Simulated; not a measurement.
# Tl6Ce2, PBE +U: a self-consistent calculation at fixed positions

Program: an electronic-structure code (development build), plane waves with its own PAW datasets. The cell is a known structure type with other elements put in, at an estimated volume. It was generated, and needn't be a real material.

## Input

Lengths are in Å, energies in eV and positions fractional. Keys for the starting density, mixing and convergence are left out.

```yaml
crystal:
  lattice:
    - [9.54975851, 0.0, 0.0]
    - [0.0, 4.77487926, 0.0]
    - [0.0, 0.0, 4.77487926]
  atoms:
    - { symbol: Tl, position: [0.0, 0.5, 0.5] }
    - { symbol: Tl, position: [0.5, 0.5, 0.5] }
    - { symbol: Tl, position: [0.25, 0.0, 0.5] }
    - { symbol: Tl, position: [0.75, 0.0, 0.5] }
    - { symbol: Tl, position: [0.25, 0.5, 0.0] }
    - { symbol: Tl, position: [0.75, 0.5, 0.0] }
    - { symbol: Ce, position: [0.0, 0.0, 0.0], spin: 1.0 }
    - { symbol: Ce, position: [0.5, 0.0, 0.0], spin: -1.0 }
kpoints:
  mp_grid: { grid: [2, 4, 4], shift: [0.0, 0.5, 0.5] }
magnetization:
  spin_polarized: true
scf:
  occupations: { method: fermi_dirac, width: 0.0499 }
hamiltonian:
  pseudopotentials: { kind: paw }
  xc: pbe
  hubbard:
    projectors: all-electron-ortho-atomic
    sites: [{ species: Ce, l: f, u_eff: 6.17 }]
basis:
  ecutwfc: 420
```

## Result

- Free energy: -81816.9307 eV per cell, -10227.1163 eV per atom (its zero depends on the PAW datasets)
- Energy extrapolated to zero smearing: -81816.9138 eV per cell
- Valence electrons: 102
- k-points at the start of the run: 16 (the crystal's symmetry wasn't imposed)
- Spin: collinear
- Total spin moment of the cell: about 0.0 μB

Electrons near each atom are the smooth valence density's integral over a sphere (radii in Å: Tl 1.40, Ce 1.40). The spheres may overlap, only waves up to 11 Å⁻¹ are summed, and the values aren't ionic charges. The spin moments are the program's own, from other spheres that don't overlap.

| Atom | Electrons | Spin moment, μB |
|---|---|---|
| Tl 1 | 11.34 | 0.00 |
| Tl 2 | 11.34 | 0.00 |
| Tl 3 | 11.33 | 0.00 |
| Tl 4 | 11.33 | 0.00 |
| Tl 5 | 11.33 | 0.00 |
| Tl 6 | 11.33 | 0.00 |
| Ce 7 | 9.33 | 1.02 |
| Ce 8 | 9.33 | -1.02 |

Long-wave Fourier components of the smooth valence density, as its integral over the cell times exp(-iG·r), in electrons:

| h k l | d, Å | Re | Im |
|---|---|---|---|
| 0 0 1 | 4.775 | -3.94 | 0.00 |
| 0 1 0 | 4.775 | -3.94 | 0.00 |
| 2 0 0 | 4.775 | -3.94 | 0.00 |
| 0 1 1 | 3.376 | -4.77 | 0.00 |
| 0 1 -1 | 3.376 | -4.77 | 0.00 |
| 2 0 1 | 3.376 | -4.76 | 0.00 |
| 2 0 -1 | 3.376 | -4.76 | 0.00 |
| 2 1 0 | 3.376 | -4.76 | 0.00 |
| 2 -1 0 | 3.376 | -4.76 | 0.00 |
| 2 1 1 | 2.757 | 45.2 | 0.00 |
| 2 1 -1 | 2.757 | 45.2 | 0.00 |
| 2 -1 1 | 2.757 | 45.2 | 0.00 |
| 2 -1 -1 | 2.757 | 45.2 | 0.00 |
| 0 0 2 | 2.387 | 36.4 | 0.00 |

This state isn't known to be the ground state. An open f shell has many self-consistent states, and a run often ends in a higher one.
